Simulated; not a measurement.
# H8Cl2N4Zn, PBE: a self-consistent calculation at fixed positions

Program: an electronic-structure code (development build), plane waves with its own PAW datasets. The cell is strained, with displaced atoms. It was generated, and needn't be a real material.

## Input

Lengths are in Å, energies in eV and positions fractional. Keys for the starting density, mixing and convergence are left out.

```yaml
crystal:
  lattice:
    - [4.44966, 4.050035, -0.004317]
    - [4.557645, -4.172609, -0.022555]
    - [1.119803, -0.02424, -3.976391]
  atoms:
    - { symbol: H, position: [0.323553, 0.995634, 0.46143] }
    - { symbol: H, position: [0.007336, 0.679352, 0.532049] }
    - { symbol: H, position: [0.673485, 0.001779, 0.542078] }
    - { symbol: H, position: [0.000301, 0.327206, 0.471295] }
    - { symbol: Cl, position: [0.290149, 0.285611, 0.997324] }
    - { symbol: Cl, position: [0.717942, 0.710123, 0.996292] }
    - { symbol: "N", position: [0.238357, 0.856978, 0.608844] }
    - { symbol: "N", position: [0.140664, 0.758144, 0.382673] }
    - { symbol: "N", position: [0.761747, 0.139293, 0.391734] }
    - { symbol: "N", position: [0.855766, 0.244184, 0.613759] }
    - { symbol: H, position: [0.379678, 0.731072, 0.685101] }
    - { symbol: H, position: [0.266319, 0.614593, 0.338287] }
    - { symbol: H, position: [0.61404, 0.261239, 0.330688] }
    - { symbol: H, position: [0.729859, 0.382145, 0.67892] }
    - { symbol: Zn, position: [0.996584, 0.000525, 0.005245] }
kpoints:
  mp_grid: { grid: [3, 3, 5], shift: [0.5, 0.5, 0.5] }
magnetization:
  spin_polarized: false
scf:
  occupations: { method: fermi_dirac }
  lower_state_search: "off"
hamiltonian:
  pseudopotentials: { kind: paw }
  xc: pbe
basis:
  ecutwfc: 420
```

## Result

- Free energy: -7145.3287 eV per cell, -476.3552 eV per atom (its zero depends on the PAW datasets)
- Energy extrapolated to zero smearing: -7145.3287 eV per cell
- Valence electrons: 54
- k-points at the start of the run: 23
- Spin: not polarised

Electrons near each atom are the smooth valence density's integral over a sphere (radii in Å: H 0.66, Cl 1.28, N 1.02, Zn 1.40). The spheres may overlap, only waves up to 11 Å⁻¹ are summed, and the values aren't ionic charges.

| Atom | Electrons |
|---|---|
| H 1 | 0.91 |
| H 2 | 0.99 |
| H 3 | 0.89 |
| H 4 | 0.89 |
| Cl 5 | 6.21 |
| Cl 6 | 6.21 |
| N 7 | 5.34 |
| N 8 | 5.40 |
| N 9 | 5.35 |
| N 10 | 5.36 |
| H 11 | 0.76 |
| H 12 | 0.78 |
| H 13 | 0.76 |
| H 14 | 0.78 |
| Zn 15 | 11.23 |

Long-wave Fourier components of the smooth valence density, as its integral over the cell times exp(-iG·r), in electrons:

| h k l | d, Å | Re | Im |
|---|---|---|---|
| 0 1 0 | 6.037 | 13.6 | 0.02 |
| 1 0 0 | 5.891 | 13.8 | 0.29 |
| 1 1 0 | 4.330 | 14.9 | 0.47 |
| 1 -1 0 | 4.110 | 4.57 | -0.20 |
| 0 0 1 | 3.973 | 3.38 | -0.08 |
| 0 1 1 | 3.661 | 3.73 | -0.49 |
| 1 0 1 | 3.615 | 3.28 | -0.21 |
| 1 1 1 | 3.433 | -0.67 | -0.25 |
| 0 1 -1 | 3.057 | 2.41 | 0.35 |
| 1 0 -1 | 3.046 | 2.90 | 0.59 |
| 0 2 0 | 3.018 | -6.61 | -0.16 |
| 2 0 0 | 2.945 | -6.40 | 0.55 |
| 1 -1 -1 | 2.863 | 23.6 | 0.17 |
| 1 -1 1 | 2.850 | 23.3 | -0.27 |

This state isn't known to be the ground state.
